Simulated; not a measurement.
# SnSb, r2SCAN: a self-consistent calculation at fixed positions

Program: an electronic-structure code (development build), plane waves with its own PAW datasets. The cell matches entry 9008724 of the Crystallography Open Database, at 1.015 times its volume per atom.

## Input

Lengths are in Å, energies in eV and positions fractional. Keys for the starting density, mixing and convergence are left out.

```yaml
crystal:
  lattice:
    - [0.0, 3.08010349, 3.08010349]
    - [3.08010349, 0.0, 3.08010349]
    - [3.08010349, 3.08010349, 0.0]
  atoms:
    - { symbol: Sn, position: [0.0, 0.0, 0.0] }
    - { symbol: Sb, position: [0.5, 0.5, 0.5] }
kpoints:
  mp_grid: { grid: [5, 5, 5], shift: [0.0, 0.0, 0.0] }
magnetization:
  spin_polarized: false
scf:
  occupations: { method: fermi_dirac }
  lower_state_search: "off"
hamiltonian:
  pseudopotentials: { kind: paw }
  xc: r2scan
basis:
  ecutwfc: 500
```

## Result

- Free energy: -12537.7123 eV per cell, -6268.8562 eV per atom (its zero depends on the PAW datasets)
- Energy extrapolated to zero smearing: -12537.6965 eV per cell
- Valence electrons: 29
- k-points at the start of the run: 10
- Spin: not polarised

Electrons near each atom are the smooth valence density's integral over a sphere (radii in Å: Sn 1.40, Sb 1.40). The spheres may overlap, only waves up to 11 Å⁻¹ are summed, and the values aren't ionic charges.

| Atom | Electrons |
|---|---|
| Sn 1 | 12.13 |
| Sb 2 | 13.08 |

Long-wave Fourier components of the smooth valence density, as its integral over the cell times exp(-iG·r), in electrons:

| h k l | d, Å | Re | Im |
|---|---|---|---|
| 0 0 1 | 3.557 | -0.82 | 0.00 |
| 0 1 0 | 3.557 | -0.82 | 0.00 |
| 1 0 0 | 3.557 | -0.82 | 0.00 |
| 1 1 1 | 3.557 | -0.82 | 0.00 |
| 0 1 1 | 3.080 | 17.3 | 0.00 |
| 1 0 1 | 3.080 | 17.3 | 0.00 |
| 1 1 0 | 3.080 | 17.3 | 0.00 |
| 0 1 -1 | 2.178 | 12.3 | 0.00 |
| 1 0 -1 | 2.178 | 12.3 | 0.00 |
| 1 1 2 | 2.178 | 12.3 | 0.00 |
| 1 2 1 | 2.178 | 12.3 | 0.00 |
| 1 -1 0 | 2.178 | 12.3 | 0.00 |
| 2 1 1 | 2.178 | 12.3 | 0.00 |
| 0 1 2 | 1.857 | -0.60 | 0.00 |

This state isn't known to be the ground state.
